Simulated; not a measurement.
# Mo4Sn4Pr4, a composed functional: a self-consistent calculation at fixed positions

Program: an electronic-structure code (development build), plane waves with its own PAW datasets. The cell is a known structure type with other elements put in, at an estimated volume. It was generated, and needn't be a real material.

## Input

Lengths are in Å, energies in eV and positions fractional. Keys for the starting density, mixing and convergence are left out.

```yaml
crystal:
  lattice:
    - [4.47435733, 0.0, 0.0]
    - [0.0, 4.47435733, 0.0]
    - [0.0, 0.0, 14.78726975]
  atoms:
    - { symbol: Mo, position: [0.0, 0.0, 0.0], spin: 2.0 }
    - { symbol: Mo, position: [0.0, 0.0, 0.5], spin: 2.0 }
    - { symbol: Mo, position: [0.5, 0.5, 0.0], spin: 2.0 }
    - { symbol: Mo, position: [0.5, 0.5, 0.5], spin: 2.0 }
    - { symbol: Sn, position: [0.0, 0.5, 0.415] }
    - { symbol: Sn, position: [0.0, 0.5, 0.915] }
    - { symbol: Sn, position: [0.5, 0.0, 0.085] }
    - { symbol: Sn, position: [0.5, 0.0, 0.585] }
    - { symbol: Pr, position: [0.0, 0.5, 0.165], spin: 2.0 }
    - { symbol: Pr, position: [0.0, 0.5, 0.665], spin: 2.0 }
    - { symbol: Pr, position: [0.5, 0.0, 0.335], spin: 2.0 }
    - { symbol: Pr, position: [0.5, 0.0, 0.835], spin: 2.0 }
kpoints:
  mp_grid: { grid: [4, 4, 2], shift: [0.5, 0.5, 0.0] }
magnetization:
  spin_polarized: true
scf:
  occupations: { method: fermi_dirac }
  lower_state_search: "off"
hamiltonian:
  pseudopotentials: { kind: paw }
  xc:
    exchange: { pbe: { weight: 1.0, kappa: 1.28, mu: 0.1581 } }
    correlation: { pbesol: 1.0 }
basis:
  ecutwfc: 420
```

## Result

- Free energy: -71169.8371 eV per cell, -5930.8198 eV per atom (its zero depends on the PAW datasets)
- Energy extrapolated to zero smearing: -71169.2846 eV per cell
- Valence electrons: 164
- k-points at the start of the run: 6
- Spin: collinear
- Total spin moment of the cell: about 11.5 μB

Electrons near each atom are the smooth valence density's integral over a sphere (radii in Å: Mo 1.40, Sn 1.40, Pr 1.40). The spheres may overlap, only waves up to 11 Å⁻¹ are summed, and the values aren't ionic charges. The spin moments are the program's own, from other spheres that don't overlap.

| Atom | Electrons | Spin moment, μB |
|---|---|---|
| Mo 1 | 12.89 | 0.08 |
| Mo 2 | 12.89 | 0.08 |
| Mo 3 | 12.89 | 0.08 |
| Mo 4 | 12.89 | 0.08 |
| Sn 5 | 12.80 | -0.01 |
| Sn 6 | 12.80 | -0.01 |
| Sn 7 | 12.80 | -0.01 |
| Sn 8 | 12.80 | -0.01 |
| Pr 9 | 10.43 | 2.35 |
| Pr 10 | 10.43 | 2.35 |
| Pr 11 | 10.43 | 2.35 |
| Pr 12 | 10.43 | 2.35 |

Long-wave Fourier components of the smooth valence density, as its integral over the cell times exp(-iG·r), in electrons:

| h k l | d, Å | Re | Im |
|---|---|---|---|
| 0 0 2 | 7.394 | 53.6 | 0.00 |
| 0 1 2 | 3.828 | 0.00 | -8.15 |
| 0 1 -2 | 3.828 | 0.00 | 8.15 |
| 1 0 2 | 3.828 | 0.00 | 8.15 |
| 1 0 -2 | 3.828 | 0.00 | -8.15 |
| 0 0 4 | 3.697 | 0.84 | 0.00 |
| 1 1 0 | 3.164 | -25.7 | 0.00 |
| 1 -1 0 | 3.164 | -25.7 | 0.00 |
| 1 1 2 | 2.909 | 24.9 | 0.00 |
| 1 1 -2 | 2.909 | 24.9 | 0.00 |
| 1 -1 2 | 2.909 | 24.9 | 0.00 |
| 1 -1 -2 | 2.909 | 24.9 | 0.00 |
| 0 1 4 | 2.850 | 0.00 | -43.8 |
| 0 1 -4 | 2.850 | 0.00 | 43.8 |

This state isn't known to be the ground state. An open f shell has many self-consistent states, and a run often ends in a higher one.
